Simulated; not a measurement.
# Se4GeHgNb2, PBE: a self-consistent calculation at fixed positions

Program: an electronic-structure code (development build), plane waves with its own PAW datasets. The cell is a known structure type with other elements put in, at an estimated volume. It was generated, and needn't be a real material.

## Input

Lengths are in Å, energies in eV and positions fractional. Keys for the starting density, mixing and convergence are left out.

```yaml
crystal:
  lattice:
    - [0.0, 5.825438, 0.0]
    - [5.825438, 0.0, 0.0]
    - [2.912719, 2.912719, -5.595969]
  atoms:
    - { symbol: Se, position: [0.4, 0.4, 0.7358] }
    - { symbol: Se, position: [0.6, 0.1358, 0.2642] }
    - { symbol: Se, position: [0.8642, 0.8642, 0.7358] }
    - { symbol: Se, position: [0.1358, 0.6, 0.2642] }
    - { symbol: Ge, position: [0.5, 0.5, 0.0] }
    - { symbol: Hg, position: [0.0, 0.0, 0.0] }
    - { symbol: Nb, position: [0.75, 0.25, 0.5], spin: 1, spin_axis: [1.0, 0.0, 0.0] }
    - { symbol: Nb, position: [0.25, 0.75, 0.5], spin: 1, spin_axis: [-0.5, 0.86602, 0.0] }
kpoints:
  mp_grid: { grid: [4, 4, 3], shift: [0.5, 0.5, 0.5] }
magnetization:
  noncollinear: true
  spin_orbit: false
scf:
  occupations: { method: fermi_dirac, width: 0.0441 }
hamiltonian:
  pseudopotentials: { kind: paw }
  xc: pbe
basis:
  ecutwfc: 420
```

## Result

- Free energy: -49087.6997 eV per cell, -6135.9625 eV per atom (its zero depends on the PAW datasets)
- Energy extrapolated to zero smearing: -49087.6764 eV per cell
- Valence electrons: 124
- k-points at the start of the run: 16
- Spin: spinor wavefunctions
- Total spin moment of the cell: about (1.1, 1.9, 0.0) μB

Electrons near each atom are the smooth valence density's integral over a sphere (radii in Å: Se 1.40, Ge 1.40, Hg 1.40, Nb 1.40). The spheres may overlap, only waves up to 11 Å⁻¹ are summed, and the values aren't ionic charges. The spin moments are the program's own, under a smooth weight round each atom that overlaps its neighbours', so an atom can show some of a neighbour's spin and they needn't add up to the total.

| Atom | Electrons | Spin moment (x, y, z), μB |
|---|---|---|
| Se 1 | 15.35 | 0.02, 0.03, 0.00 |
| Se 2 | 15.35 | 0.02, 0.03, 0.00 |
| Se 3 | 15.35 | 0.01, 0.03, 0.00 |
| Se 4 | 15.35 | 0.02, 0.03, 0.00 |
| Ge 5 | 13.10 | 0.02, 0.04, 0.00 |
| Hg 6 | 18.68 | 0.01, 0.01, 0.00 |
| Nb 7 | 11.55 | 0.32, 0.55, 0.00 |
| Nb 8 | 11.55 | 0.32, 0.55, 0.00 |

Long-wave Fourier components of the smooth valence density, as its integral over the cell times exp(-iG·r), in electrons:

| h k l | d, Å | Re | Im |
|---|---|---|---|
| 0 0 1 | 5.596 | 3.33 | 0.00 |
| 0 1 0 | 5.167 | 0.63 | 0.00 |
| 0 1 1 | 5.167 | 0.63 | 0.00 |
| 1 0 0 | 5.167 | 0.63 | 0.00 |
| 1 0 1 | 5.167 | 0.63 | 0.00 |
| 1 1 1 | 4.119 | 9.26 | 0.00 |
| 1 -1 0 | 4.119 | 9.27 | 0.00 |
| 1 1 0 | 3.317 | 38.6 | 45.5 |
| 1 1 2 | 3.317 | 38.6 | -45.5 |
| 1 -1 1 | 3.317 | 38.6 | 45.5 |
| 1 -1 -1 | 3.317 | 38.6 | -45.5 |
| 0 1 2 | 3.142 | 7.15 | 0.00 |
| 0 1 -1 | 3.142 | 7.14 | 0.00 |
| 1 0 2 | 3.142 | 7.15 | 0.00 |

This state isn't known to be the ground state.
